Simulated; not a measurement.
# Ge2Au2La2, a composed functional: a self-consistent calculation at fixed positions

Program: an electronic-structure code (development build), plane waves with its own PAW datasets. The cell is a known structure type with other elements put in, at an estimated volume. It was generated, and needn't be a real material.

## Input

Lengths are in Å, energies in eV and positions fractional. Keys for the starting density, mixing and convergence are left out.

```yaml
crystal:
  lattice:
    - [4.525497, 0.0, 0.0]
    - [-2.262749, 3.919198, 0.0]
    - [0.0, 0.0, 7.47615]
  atoms:
    - { symbol: Ge, position: [0.3333, 0.6667, 0.48] }
    - { symbol: Ge, position: [0.6666, 0.3333, 0.98] }
    - { symbol: Au, position: [0.3333, 0.6667, 0.046] }
    - { symbol: Au, position: [0.6666, 0.3333, 0.546] }
    - { symbol: La, position: [0.0, 0.0, 0.0] }
    - { symbol: La, position: [0.0, 0.0, 0.5] }
kpoints:
  mp_grid: { grid: [5, 5, 3], shift: [0.0, 0.0, 0.0] }
magnetization:
  spin_polarized: false
scf:
  occupations: { method: cold, width: 0.0119 }
  lower_state_search: "off"
hamiltonian:
  pseudopotentials: { kind: paw }
  xc: { exchange: r2scan, correlation: pbe }
basis:
  ecutwfc: 500
```

## Result

- Free energy: -47450.1771 eV per cell, -7908.3629 eV per atom (its zero depends on the PAW datasets)
- Energy extrapolated to zero smearing: -47450.1770 eV per cell
- Valence electrons: 88
- k-points at the start of the run: 24
- Spin: not polarised

Electrons near each atom are the smooth valence density's integral over a sphere (radii in Å: Ge 1.40, Au 1.40, La 1.40). The spheres may overlap, only waves up to 11 Å⁻¹ are summed, and the values aren't ionic charges.

| Atom | Electrons |
|---|---|
| Ge 1 | 13.36 |
| Ge 2 | 13.36 |
| Au 3 | 18.29 |
| Au 4 | 18.29 |
| La 5 | 8.82 |
| La 6 | 8.82 |

Long-wave Fourier components of the smooth valence density, as its integral over the cell times exp(-iG·r), in electrons:

| h k l | d, Å | Re | Im |
|---|---|---|---|
| 0 1 0 | 3.919 | -13.7 | 0.00 |
| 1 0 0 | 3.919 | -13.7 | -0.01 |
| 1 -1 0 | 3.919 | -13.7 | -0.01 |
| 0 0 2 | 3.738 | 55.4 | -9.63 |
| 0 1 1 | 3.471 | 8.73 | 3.82 |
| 0 1 -1 | 3.471 | -8.73 | 3.82 |
| 1 0 1 | 3.471 | -8.73 | -3.82 |
| 1 0 -1 | 3.471 | 8.73 | -3.81 |
| 1 -1 1 | 3.471 | 8.73 | 3.82 |
| 1 -1 -1 | 3.471 | -8.73 | 3.81 |
| 0 1 2 | 2.705 | -10.9 | 3.51 |
| 0 1 -2 | 2.705 | -10.9 | -3.51 |
| 1 0 2 | 2.705 | -10.9 | 3.50 |
| 1 0 -2 | 2.705 | -10.9 | -3.51 |

This state isn't known to be the ground state.
